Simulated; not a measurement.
# S4TiZr, r2SCAN +U: a self-consistent calculation at fixed positions

Program: an electronic-structure code (development build), plane waves with its own PAW datasets. The cell is a known structure type with other elements put in, then strained and with its atoms displaced. It was generated, and needn't be a real material.

## Input

Lengths are in Å, energies in eV and positions fractional. Keys for the starting density, mixing and convergence are left out.

```yaml
crystal:
  lattice:
    - [5.888802, 0.020091, -0.157767]
    - [0.012084, 3.551331, -0.041128]
    - [-0.160353, -0.069499, 6.030743]
  atoms:
    - { symbol: S, position: [0.239568, 0.982288, 0.337519] }
    - { symbol: S, position: [0.746122, 0.98182, 0.672013] }
    - { symbol: Ti, position: [0.005986, 0.001628, 0.989644], spin: 1.0 }
    - { symbol: S, position: [0.246382, 0.518002, 0.831733] }
    - { symbol: S, position: [0.759316, 0.491323, 0.157161] }
    - { symbol: Zr, position: [0.978927, 0.498665, 0.502102] }
kpoints:
  mp_grid: { grid: [3, 5, 3], shift: [0.0, 0.0, 0.5] }
magnetization:
  spin_polarized: true
scf:
  occupations: { method: fermi_dirac }
hamiltonian:
  pseudopotentials: { kind: paw }
  xc: r2scan
  hubbard:
    projectors: all-electron-ortho-atomic
    sites: [{ species: Ti, l: d, u: 7.22, j: 0.64 }]
basis:
  ecutwfc: 500
```

## Result

- Free energy: -10326.5917 eV per cell, -1721.0986 eV per atom (its zero depends on the PAW datasets)
- Energy extrapolated to zero smearing: -10326.5915 eV per cell
- Valence electrons: 48
- k-points at the start of the run: 23
- Spin: collinear
- Total spin moment of the cell: about 0.0 μB

Electrons near each atom are the smooth valence density's integral over a sphere (radii in Å: S 1.32, Ti 1.40, Zr 1.40). The spheres may overlap, only waves up to 11 Å⁻¹ are summed, and the values aren't ionic charges. The spin moments are the program's own, from other spheres that don't overlap.

| Atom | Electrons | Spin moment, μB |
|---|---|---|
| S 1 | 5.43 | -0.03 |
| S 2 | 5.51 | -0.02 |
| Ti 3 | 10.76 | 0.22 |
| S 4 | 5.44 | -0.07 |
| S 5 | 5.46 | -0.06 |
| Zr 6 | 10.19 | 0.00 |

Eigenvalues of the Hubbard occupation matrices (spin up; spin down):

- Ti 3 3d: 0.07 0.09 0.11 0.49 0.50; 0.07 0.09 0.10 0.33 0.41

Long-wave Fourier components of the smooth valence density, as its integral over the cell times exp(-iG·r), in electrons:

| h k l | d, Å | Re | Im |
|---|---|---|---|
| 0 0 1 | 6.023 | 0.69 | 1.07 |
| 1 0 0 | 5.882 | 20.1 | 0.86 |
| 1 0 -1 | 4.325 | 1.03 | -1.20 |
| 1 0 1 | 4.101 | 0.79 | -0.65 |
| 0 1 0 | 3.551 | 0.97 | 0.84 |
| 0 1 -1 | 3.090 | 8.05 | -0.66 |
| 1 1 0 | 3.048 | 1.63 | -1.11 |
| 1 -1 0 | 3.032 | 0.73 | -0.97 |
| 0 1 1 | 3.029 | 7.14 | 0.12 |
| 0 0 2 | 3.012 | 7.70 | 0.76 |
| 2 0 0 | 2.941 | 2.42 | 0.72 |
| 1 1 -1 | 2.773 | 19.8 | 0.44 |
| 1 0 -2 | 2.740 | 3.61 | -0.34 |
| 1 -1 -1 | 2.717 | 18.7 | -0.14 |

This state isn't known to be the ground state.
